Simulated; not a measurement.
# Ir4Pd2, r2SCAN: a self-consistent calculation at fixed positions

Program: an electronic-structure code (development build), plane waves with its own PAW datasets. The cell is a known structure type with other elements put in, at an estimated volume. It was generated, and needn't be a real material.

## Input

Lengths are in Å, energies in eV and positions fractional. Keys for the starting density, mixing and convergence are left out.

```yaml
crystal:
  lattice:
    - [0.0, 3.471963, 3.471963]
    - [3.471963, 0.0, 3.471963]
    - [3.471963, 3.471963, 0.0]
  atoms:
    - { symbol: Ir, position: [0.625, 0.625, 0.625] }
    - { symbol: Ir, position: [0.125, 0.625, 0.625] }
    - { symbol: Ir, position: [0.625, 0.625, 0.125] }
    - { symbol: Ir, position: [0.625, 0.125, 0.625] }
    - { symbol: Pd, position: [0.0, 0.0, 0.0] }
    - { symbol: Pd, position: [0.25, 0.25, 0.25] }
kpoints:
  mp_grid: { grid: [5, 5, 5], shift: [0.0, 0.0, 0.0] }
magnetization:
  spin_polarized: false
scf:
  occupations: { method: fermi_dirac }
  lower_state_search: "off"
hamiltonian:
  pseudopotentials: { kind: paw }
  xc: r2scan
basis:
  ecutwfc: 500
```

## Result

- Free energy: -61761.9121 eV per cell, -10293.6520 eV per atom (its zero depends on the PAW datasets)
- Energy extrapolated to zero smearing: -61761.7469 eV per cell
- Valence electrons: 104
- k-points at the start of the run: 10
- Spin: not polarised

Electrons near each atom are the smooth valence density's integral over a sphere (radii in Å: Ir 1.40, Pd 1.40). The spheres may overlap, only waves up to 11 Å⁻¹ are summed, and the values aren't ionic charges.

| Atom | Electrons |
|---|---|
| Ir 1 | 16.70 |
| Ir 2 | 16.70 |
| Ir 3 | 16.70 |
| Ir 4 | 16.70 |
| Pd 5 | 17.37 |
| Pd 6 | 17.37 |

Long-wave Fourier components of the smooth valence density, as its integral over the cell times exp(-iG·r), in electrons:

| h k l | d, Å | Re | Im |
|---|---|---|---|
| 0 0 1 | 4.009 | -3.58 | 3.58 |
| 0 1 0 | 4.009 | -3.58 | 3.58 |
| 1 0 0 | 4.009 | -3.58 | 3.58 |
| 1 1 1 | 4.009 | -3.58 | -3.58 |
| 0 1 -1 | 2.455 | 19.3 | 0.00 |
| 1 0 -1 | 2.455 | 19.3 | 0.00 |
| 1 1 2 | 2.455 | 19.3 | 0.00 |
| 1 2 1 | 2.455 | 19.3 | 0.00 |
| 1 -1 0 | 2.455 | 19.3 | 0.00 |
| 2 1 1 | 2.455 | 19.3 | 0.00 |
| 0 1 2 | 2.094 | 16.7 | 16.7 |
| 0 2 1 | 2.094 | 16.7 | 16.7 |
| 1 0 2 | 2.094 | 16.7 | 16.7 |
| 1 1 -1 | 2.094 | 16.7 | -16.7 |

This state isn't known to be the ground state.
